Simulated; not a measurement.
# Hg2, a composed functional: a self-consistent calculation at fixed positions

Program: an electronic-structure code (development build), plane waves with its own PAW datasets. The cell is a known structure type with other elements put in, then strained and with its atoms displaced. It was generated, and needn't be a real material.

## Input

Lengths are in Å, energies in eV and positions fractional. Keys for the starting density, mixing and convergence are left out.

```yaml
crystal:
  lattice:
    - [2.06583, 3.704972, 0.05621]
    - [-2.208375, 3.78727, -0.128549]
    - [0.208213, -2.533737, 3.830873]
  atoms:
    - { symbol: Hg, position: [0.233655, 0.215758, 0.707656] }
    - { symbol: Hg, position: [0.804209, 0.779584, 0.334221] }
kpoints:
  mp_grid: { grid: [5, 5, 5], shift: [0.5, 0.5, 0.5] }
magnetization:
  spin_polarized: false
scf:
  occupations: { method: methfessel_paxton, width: 0.2084 }
  lower_state_search: "off"
hamiltonian:
  pseudopotentials: { kind: paw }
  xc: { exchange: r2scan, correlation: pbesol }
basis:
  ecutwfc: 500
```

## Result

- Free energy: -27683.6806 eV per cell, -13841.8403 eV per atom (its zero depends on the PAW datasets)
- Energy extrapolated to zero smearing: -27683.6798 eV per cell
- Valence electrons: 40
- k-points at the start of the run: 63
- Spin: not polarised

Electrons near each atom are the smooth valence density's integral over a sphere (radii in Å: Hg 1.40). The spheres may overlap, only waves up to 11 Å⁻¹ are summed, and the values aren't ionic charges.

| Atom | Electrons |
|---|---|
| Hg 1 | 18.57 |
| Hg 2 | 18.57 |

Long-wave Fourier components of the smooth valence density, as its integral over the cell times exp(-iG·r), in electrons:

| h k l | d, Å | Re | Im |
|---|---|---|---|
| 0 0 1 | 3.796 | -11.3 | 1.50 |
| 1 1 -1 | 3.574 | -0.70 | -0.02 |
| 1 0 0 | 3.538 | 6.17 | -0.74 |
| 0 1 0 | 3.488 | 5.57 | 0.08 |
| 0 1 -1 | 3.267 | -26.0 | -3.82 |
| 1 1 0 | 3.104 | -23.4 | 2.44 |
| 1 0 -1 | 2.984 | -24.5 | -0.31 |
| 1 0 1 | 2.317 | 15.2 | -3.88 |
| 1 1 -2 | 2.285 | 17.4 | 2.78 |
| 1 2 -1 | 2.189 | 17.4 | 0.73 |
| 0 1 1 | 2.185 | 14.6 | -1.71 |
| 1 -1 0 | 2.130 | 17.0 | -2.29 |
| 2 1 -1 | 2.119 | 16.5 | -1.51 |
| 0 1 -2 | 2.025 | 8.60 | 2.45 |

This state isn't known to be the ground state.
